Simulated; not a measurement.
# B2La5N6, r2SCAN: a self-consistent calculation at fixed positions

Program: an electronic-structure code (development build), plane waves with its own PAW datasets. The cell matches entry 1510744 of the Crystallography Open Database, at 1.042 times its volume per atom.

## Input

Lengths are in Å, energies in eV and positions fractional. Keys for the starting density, mixing and convergence are left out.

```yaml
crystal:
  lattice:
    - [0.0, 3.736632, 0.0]
    - [6.385065, -1.868316, 0.0]
    - [2.546837, 0.0, -8.861434]
  atoms:
    - { symbol: B, position: [0.9446, 0.8892, 0.5852] }
    - { symbol: B, position: [0.0554, 0.1108, 0.4148] }
    - { symbol: La, position: [0.37571, 0.75142, 0.3762] }
    - { symbol: La, position: [0.62429, 0.24858, 0.6238] }
    - { symbol: La, position: [0.31041, 0.62082, 0.81454] }
    - { symbol: La, position: [0.68959, 0.37918, 0.18546] }
    - { symbol: "N", position: [0.0262, 0.0524, 0.26] }
    - { symbol: "N", position: [0.9738, 0.9476, 0.74] }
    - { symbol: "N", position: [0.3442, 0.6884, 0.0783] }
    - { symbol: "N", position: [0.6558, 0.3116, 0.9217] }
    - { symbol: La, position: [0.0, 0.0, 0.0] }
    - { symbol: "N", position: [0.1725, 0.345, 0.4135] }
    - { symbol: "N", position: [0.8275, 0.655, 0.5865] }
kpoints:
  mp_grid: { grid: [5, 3, 2], shift: [0.5, 0.5, 0.5] }
magnetization:
  spin_polarized: false
scf:
  occupations: { method: fermi_dirac }
  lower_state_search: "off"
hamiltonian:
  pseudopotentials: { kind: paw }
  xc: r2scan
basis:
  ecutwfc: 500
```

## Result

- Free energy: -33964.9917 eV per cell, -2612.6917 eV per atom (its zero depends on the PAW datasets)
- Energy extrapolated to zero smearing: -33964.9792 eV per cell
- Valence electrons: 91
- k-points at the start of the run: 15
- Spin: not polarised

Electrons near each atom are the smooth valence density's integral over a sphere (radii in Å: B 1.15, La 1.40, N 1.02). The spheres may overlap, only waves up to 11 Å⁻¹ are summed, and the values aren't ionic charges.

| Atom | Electrons |
|---|---|
| B 1 | 3.70 |
| B 2 | 3.70 |
| La 3 | 8.22 |
| La 4 | 8.22 |
| La 5 | 8.20 |
| La 6 | 8.20 |
| N 7 | 4.95 |
| N 8 | 4.95 |
| N 9 | 4.71 |
| N 10 | 4.71 |
| La 11 | 8.23 |
| N 12 | 5.02 |
| N 13 | 5.02 |

Long-wave Fourier components of the smooth valence density, as the integral over the cell of the density times exp(-iG·r), in electrons:

| h k l | d, Å | Re | Im |
|---|---|---|---|
| 0 0 1 | 8.861 | -1.44 | 0.00 |
| 0 1 0 | 6.137 | 0.26 | 0.00 |
| 0 1 1 | 5.859 | -2.35 | 0.00 |
| 0 1 -1 | 4.497 | 3.85 | 0.00 |
| 0 0 2 | 4.431 | 0.20 | 0.00 |
| 0 1 2 | 4.182 | -1.38 | 0.00 |
| 1 0 0 | 3.575 | 4.17 | 0.00 |
| 1 -1 0 | 3.575 | 4.17 | 0.00 |
| 1 0 1 | 3.412 | -6.53 | 0.00 |
| 1 -1 -1 | 3.412 | -6.53 | 0.00 |
| 1 0 -1 | 3.226 | 3.21 | 0.00 |
| 1 -1 1 | 3.226 | 3.21 | 0.00 |
| 0 1 -2 | 3.197 | -0.07 | 0.00 |
| 0 2 1 | 3.184 | 11.1 | 0.00 |

This state isn't known to be the ground state.
